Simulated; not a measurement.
# Li5O6Re, a composed functional: a self-consistent calculation at fixed positions

Program: an electronic-structure code (development build), plane waves with its own PAW datasets. The cell is strained, with displaced atoms. It was generated, and needn't be a real material.

## Input

Lengths are in Å, energies in eV and positions fractional. Keys for the starting density, mixing and convergence are left out.

```yaml
crystal:
  lattice:
    - [2.671863, 4.577466, 0.002154]
    - [2.598119, -4.534663, 0.002699]
    - [1.80476, 0.014989, -4.807573]
  atoms:
    - { symbol: Li, position: [0.65811, 0.325518, 0.002355] }
    - { symbol: Li, position: [0.327492, 0.65871, 0.006349] }
    - { symbol: Li, position: [0.821592, 0.18638, 0.491768] }
    - { symbol: Li, position: [0.163618, 0.817347, 0.513969] }
    - { symbol: O, position: [0.611475, 0.910184, 0.236172] }
    - { symbol: O, position: [0.067685, 0.393608, 0.757159] }
    - { symbol: O, position: [0.381037, 0.075665, 0.764579] }
    - { symbol: O, position: [0.935223, 0.619291, 0.233788] }
    - { symbol: O, position: [0.785963, 0.788631, 0.77187] }
    - { symbol: O, position: [0.218107, 0.225208, 0.226496] }
    - { symbol: Li, position: [0.493358, 0.489812, 0.500364] }
    - { symbol: Re, position: [0.999114, 0.009265, 0.999744] }
kpoints:
  mp_grid: { grid: [4, 4, 4], shift: [0.5, 0.0, 0.0] }
magnetization:
  spin_polarized: false
scf:
  occupations: { method: cold, width: 0.1234 }
  lower_state_search: "off"
hamiltonian:
  pseudopotentials: { kind: paw }
  xc:
    exchange: { pbe: { weight: 1.0, kappa: 1.294, mu: 0.1162 } }
    correlation: { pbe: { weight: 1.0, beta: 0.0515 } }
basis:
  ecutwfc: 420
```

## Result

- Free energy: -15108.7647 eV per cell, -1259.0637 eV per atom (its zero depends on the PAW datasets)
- Energy extrapolated to zero smearing: -15108.7647 eV per cell
- Valence electrons: 66
- k-points at the start of the run: 32
- Spin: not polarised

Electrons near each atom are the smooth valence density's integral over a sphere (radii in Å: Li 1.40, O 0.95, Re 1.40). The spheres may overlap, only waves up to 11 Å⁻¹ are summed, and the values aren't ionic charges.

| Atom | Electrons |
|---|---|
| Li 1 | 3.15 |
| Li 2 | 3.25 |
| Li 3 | 3.11 |
| Li 4 | 3.18 |
| O 5 | 5.66 |
| O 6 | 5.64 |
| O 7 | 5.65 |
| O 8 | 5.64 |
| O 9 | 5.67 |
| O 10 | 5.68 |
| Li 11 | 3.09 |
| Re 12 | 14.35 |

Long-wave Fourier components of the smooth valence density, as the integral over the cell of the density times exp(-iG·r), in electrons:

| h k l | d, Å | Re | Im |
|---|---|---|---|
| 0 0 1 | 4.809 | 12.2 | 0.02 |
| 1 -1 0 | 4.556 | 10.7 | 0.72 |
| 1 0 0 | 4.367 | 12.3 | -0.35 |
| 0 1 0 | 4.312 | 11.1 | -0.22 |
| 1 0 1 | 3.889 | 9.35 | 0.33 |
| 0 1 1 | 3.849 | 10.2 | 0.16 |
| 1 -1 1 | 3.308 | 8.75 | 0.11 |
| 1 -1 -1 | 3.307 | 7.11 | 0.94 |
| 1 0 -1 | 2.826 | 4.87 | -0.34 |
| 0 1 -1 | 2.811 | 4.99 | -0.67 |
| 2 -1 0 | 2.604 | 3.50 | 0.24 |
| 1 1 1 | 2.596 | 3.39 | -0.10 |
| 1 -2 0 | 2.569 | 5.89 | 0.41 |
| 2 -1 1 | 2.491 | -7.65 | 0.26 |

This state isn't known to be the ground state.
